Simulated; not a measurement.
# Sm3Pd3Tl3, PBE: a self-consistent calculation at fixed positions

Program: an electronic-structure code (development build), plane waves with its own PAW datasets. The cell is strained, with displaced atoms. It was generated, and needn't be a real material.

## Input

Lengths are in Å, energies in eV and positions fractional. Keys for the starting density, mixing and convergence are left out.

```yaml
crystal:
  lattice:
    - [7.670818, 0.010206, -0.000434]
    - [-3.826571, 6.658474, 0.010883]
    - [-0.000214, 0.006076, 3.795655]
  atoms:
    - { symbol: Sm, position: [0.583797, 0.008043, 0.536107] }
    - { symbol: Sm, position: [0.417786, 0.413327, 0.494228] }
    - { symbol: Sm, position: [0.009246, 0.590881, 0.488592] }
    - { symbol: Pd, position: [0.009558, 0.001519, 0.51328] }
    - { symbol: Tl, position: [0.227353, 0.99382, 0.996508] }
    - { symbol: Tl, position: [0.747837, 0.762153, 0.005525] }
    - { symbol: Tl, position: [0.009989, 0.255114, 0.957594] }
    - { symbol: Pd, position: [0.342476, 0.671117, 0.937073] }
    - { symbol: Pd, position: [0.670341, 0.346274, 0.018586] }
kpoints:
  mp_grid: { grid: [3, 3, 5], shift: [0.0, 0.5, 0.5] }
magnetization:
  spin_polarized: false
scf:
  occupations: { method: fermi_dirac }
  lower_state_search: "off"
hamiltonian:
  pseudopotentials: { kind: paw }
  xc: pbe
basis:
  ecutwfc: 420
```

## Result

- Free energy: -79975.5478 eV per cell, -8886.1720 eV per atom (its zero depends on the PAW datasets)
- Energy extrapolated to zero smearing: -79974.3582 eV per cell
- Valence electrons: 141
- k-points at the start of the run: 23
- Spin: not polarised

Electrons near each atom are the smooth valence density's integral over a sphere (radii in Å: Sm 1.40, Pd 1.40, Tl 1.40). The spheres may overlap, only waves up to 11 Å⁻¹ are summed, and the values aren't ionic charges.

| Atom | Electrons |
|---|---|
| Sm 1 | 13.76 |
| Sm 2 | 13.78 |
| Sm 3 | 13.77 |
| Pd 4 | 17.65 |
| Tl 5 | 11.58 |
| Tl 6 | 11.51 |
| Tl 7 | 11.52 |
| Pd 8 | 17.40 |
| Pd 9 | 17.36 |

Long-wave Fourier components of the smooth valence density, as its integral over the cell times exp(-iG·r), in electrons:

| h k l | d, Å | Re | Im |
|---|---|---|---|
| 0 1 0 | 6.663 | 1.38 | 0.80 |
| 1 0 0 | 6.656 | 2.02 | -1.58 |
| 1 -1 0 | 6.641 | 3.46 | -0.82 |
| 1 1 0 | 3.849 | 20.8 | 1.18 |
| 1 -2 0 | 3.840 | 20.6 | 3.67 |
| 2 -1 0 | 3.835 | 19.2 | -5.70 |
| 0 0 1 | 3.796 | 6.64 | 8.22 |
| 0 2 0 | 3.332 | 11.5 | 2.10 |
| 2 0 0 | 3.328 | 12.3 | -5.09 |
| 2 -2 0 | 3.320 | 10.4 | -1.57 |
| 0 1 1 | 3.303 | -13.2 | 3.51 |
| 1 0 1 | 3.299 | -5.09 | 1.11 |
| 1 -1 -1 | 3.298 | 0.62 | 3.22 |
| 1 0 -1 | 3.295 | -14.4 | 3.31 |

This state isn't known to be the ground state.
